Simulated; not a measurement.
# ZnPr, PBEsol: a self-consistent calculation at fixed positions

Program: an electronic-structure code (development build), plane waves with its own PAW datasets. The cell matches entry 1538181 of the Crystallography Open Database, at 0.968 times its volume per atom.

## Input

Lengths are in Å, energies in eV and positions fractional. Keys for the starting density, mixing and convergence are left out.

```yaml
crystal:
  lattice:
    - [3.63859308, 0.0, 0.0]
    - [0.0, 3.63859308, 0.0]
    - [0.0, 0.0, 3.63859308]
  atoms:
    - { symbol: Zn, position: [0.5, 0.5, 0.5] }
    - { symbol: Pr, position: [0.0, 0.0, 0.0] }
kpoints:
  mp_grid: { grid: [5, 5, 5], shift: [0.0, 0.0, 0.0] }
magnetization:
  spin_polarized: false
scf:
  occupations: { method: fermi_dirac }
  lower_state_search: "off"
hamiltonian:
  pseudopotentials: { kind: paw }
  xc: pbesol
basis:
  ecutwfc: 420
```

## Result

- Free energy: -10122.3963 eV per cell, -5061.1982 eV per atom (its zero depends on the PAW datasets)
- Energy extrapolated to zero smearing: -10122.1758 eV per cell
- Valence electrons: 25
- k-points at the start of the run: 10
- Spin: not polarised

Electrons near each atom are the smooth valence density's integral over a sphere (radii in Å: Zn 1.40, Pr 1.40). The spheres may overlap, only waves up to 11 Å⁻¹ are summed, and the values aren't ionic charges.

| Atom | Electrons |
|---|---|
| Zn 1 | 11.19 |
| Pr 2 | 10.54 |

Long-wave Fourier components of the smooth valence density, as its integral over the cell times exp(-iG·r), in electrons:

| h k l | d, Å | Re | Im |
|---|---|---|---|
| 0 0 1 | 3.639 | -2.25 | 0.00 |
| 0 1 0 | 3.639 | -2.25 | 0.00 |
| 1 0 0 | 3.639 | -2.25 | 0.00 |
| 0 1 1 | 2.573 | 12.0 | 0.00 |
| 0 1 -1 | 2.573 | 12.0 | 0.00 |
| 1 0 1 | 2.573 | 12.0 | 0.00 |
| 1 0 -1 | 2.573 | 12.0 | 0.00 |
| 1 1 0 | 2.573 | 12.0 | 0.00 |
| 1 -1 0 | 2.573 | 12.0 | 0.00 |
| 1 1 1 | 2.101 | -3.69 | 0.00 |
| 1 1 -1 | 2.101 | -3.69 | 0.00 |
| 1 -1 1 | 2.101 | -3.69 | 0.00 |
| 1 -1 -1 | 2.101 | -3.69 | 0.00 |
| 0 0 2 | 1.819 | 7.60 | 0.00 |

This state isn't known to be the ground state.
